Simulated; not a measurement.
# Cu2Fe2Se4, r2SCAN: a self-consistent calculation at fixed positions

Program: an electronic-structure code (development build), plane waves with its own PAW datasets. The cell is a known structure type with other elements put in, at an estimated volume. It was generated, and needn't be a real material.

## Input

Lengths are in Å, energies in eV and positions fractional. Keys for the starting density, mixing and convergence are left out.

```yaml
crystal:
  lattice:
    - [0.0, 5.557871, 0.0]
    - [5.557871, 0.0, 0.0]
    - [2.778936, 2.778936, -5.476166]
  atoms:
    - { symbol: Cu, position: [0.0, 0.0, 0.0] }
    - { symbol: Cu, position: [0.75, 0.25, 0.5] }
    - { symbol: Fe, position: [0.5, 0.5, 0.0] }
    - { symbol: Fe, position: [0.25, 0.75, 0.5] }
    - { symbol: Se, position: [0.375, 0.3824, 0.75] }
    - { symbol: Se, position: [0.6176, 0.125, 0.25] }
    - { symbol: Se, position: [0.875, 0.8676, 0.75] }
    - { symbol: Se, position: [0.1324, 0.625, 0.25] }
kpoints:
  mp_grid: { grid: [4, 4, 4], shift: [0.0, 0.0, 0.0] }
magnetization:
  spin_polarized: false
scf:
  occupations: { method: fermi_dirac }
  lower_state_search: "off"
hamiltonian:
  pseudopotentials: { kind: paw }
  xc: r2scan
basis:
  ecutwfc: 500
```

## Result

- Free energy: -44146.4315 eV per cell, -5518.3039 eV per atom (its zero depends on the PAW datasets)
- Energy extrapolated to zero smearing: -44146.3101 eV per cell
- Valence electrons: 134
- k-points at the start of the run: 13
- Spin: not polarised

Electrons near each atom are the smooth valence density's integral over a sphere (radii in Å: Cu 1.40, Fe 1.40, Se 1.40). The spheres may overlap, only waves up to 11 Å⁻¹ are summed, and the values aren't ionic charges.

| Atom | Electrons |
|---|---|
| Cu 1 | 18.54 |
| Cu 2 | 18.54 |
| Fe 3 | 15.62 |
| Fe 4 | 15.62 |
| Se 5 | 15.15 |
| Se 6 | 15.15 |
| Se 7 | 15.15 |
| Se 8 | 15.15 |

Long-wave Fourier components of the smooth valence density, as the integral over the cell of the density times exp(-iG·r), in electrons:

| h k l | d, Å | Re | Im |
|---|---|---|---|
| 0 1 0 | 4.956 | 2.22 | -2.22 |
| 0 1 1 | 4.956 | 2.22 | 2.22 |
| 1 0 0 | 4.956 | 2.22 | 2.22 |
| 1 0 1 | 4.956 | 2.22 | -2.22 |
| 1 1 2 | 3.193 | 53.4 | -45.1 |
| 1 -1 1 | 3.193 | 53.4 | 45.1 |
| 1 -1 -1 | 3.193 | 53.4 | -45.1 |
| 1 1 0 | 3.193 | 53.4 | 45.1 |
| 0 1 2 | 3.051 | 3.90 | -3.90 |
| 0 1 -1 | 3.051 | 3.90 | 3.90 |
| 1 0 2 | 3.051 | 3.90 | 3.90 |
| 1 0 -1 | 3.051 | 3.90 | -3.90 |
| 0 2 1 | 2.779 | 8.76 | 0.00 |
| 2 0 1 | 2.779 | 8.76 | 0.00 |

This state isn't known to be the ground state. Spin polarisation was switched off, and a magnetic state may lie much lower.
